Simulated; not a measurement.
# Sb2Cd2Br2S4, a composed functional: a self-consistent calculation at fixed positions

Program: an electronic-structure code (development build), plane waves with its own PAW datasets. The cell is disordered. It was generated, and needn't be a real material.

## Input

Lengths are in Å, energies in eV and positions fractional. Keys for the starting density, mixing and convergence are left out.

```yaml
crystal:
  lattice:
    - [6.033178, -0.903469, -0.913024]
    - [0.206825, 5.762525, 0.631229]
    - [2.061608, 0.707444, 7.604026]
  atoms:
    - { symbol: Sb, position: [0.788672, 0.41458, 0.405035] }
    - { symbol: Sb, position: [0.779936, 0.861548, 0.577526] }
    - { symbol: Cd, position: [0.283665, 0.572999, 0.57226] }
    - { symbol: Cd, position: [0.561522, 0.064344, 0.899091] }
    - { symbol: Br, position: [0.211167, 0.702111, 0.176572] }
    - { symbol: Br, position: [0.942718, 0.092652, 0.161396] }
    - { symbol: S, position: [0.569089, 0.476376, 0.079588] }
    - { symbol: S, position: [0.103994, 0.072481, 0.784137] }
    - { symbol: S, position: [0.987265, 0.55967, 0.904652] }
    - { symbol: S, position: [0.438189, 0.056895, 0.328527] }
kpoints:
  mp_grid: { grid: [3, 3, 3], shift: [0.0, 0.5, 0.5] }
magnetization:
  spin_polarized: false
scf:
  occupations: { method: gaussian, width: 0.1002 }
  lower_state_search: "off"
hamiltonian:
  pseudopotentials: { kind: paw }
  xc: { exchange: rpbe, correlation: lyp }
basis:
  ecutwfc: 420
```

## Result

- Free energy: -38698.4813 eV per cell, -3869.8481 eV per atom (its zero depends on the PAW datasets)
- Energy extrapolated to zero smearing: -38698.4626 eV per cell
- Valence electrons: 108
- k-points at the start of the run: 14
- Spin: not polarised

Electrons near each atom are the smooth valence density's integral over a sphere (radii in Å: Sb 1.40, Cd 1.40, Br 1.40, S 1.32). The spheres may overlap, only waves up to 11 Å⁻¹ are summed, and the values aren't ionic charges.

| Atom | Electrons |
|---|---|
| Sb 1 | 12.82 |
| Sb 2 | 12.84 |
| Cd 3 | 18.51 |
| Cd 4 | 18.45 |
| Br 5 | 5.97 |
| Br 6 | 5.99 |
| S 7 | 4.96 |
| S 8 | 4.99 |
| S 9 | 4.93 |
| S 10 | 5.03 |

Long-wave Fourier components of the smooth valence density, as the integral over the cell of the density times exp(-iG·r), in electrons:

| h k l | d, Å | Re | Im |
|---|---|---|---|
| 0 0 1 | 7.681 | -11.3 | 8.17 |
| 1 0 0 | 6.068 | -8.32 | 8.29 |
| 0 1 0 | 5.615 | 0.48 | 3.43 |
| 0 1 1 | 5.093 | 15.3 | -3.73 |
| 1 0 1 | 5.091 | -4.34 | -3.96 |
| 1 0 -1 | 4.488 | -11.1 | 6.30 |
| 1 -1 0 | 4.471 | -19.4 | 9.52 |
| 0 1 -1 | 4.125 | 25.4 | -21.5 |
| 1 -1 -1 | 4.004 | 2.01 | -14.3 |
| 1 1 0 | 3.842 | 0.45 | 18.9 |
| 0 0 2 | 3.841 | 17.5 | 1.60 |
| 1 1 1 | 3.806 | -26.0 | -13.3 |
| 1 -1 1 | 3.738 | -20.7 | -10.4 |
| 0 1 2 | 3.552 | 11.1 | 17.6 |

This state isn't known to be the ground state.
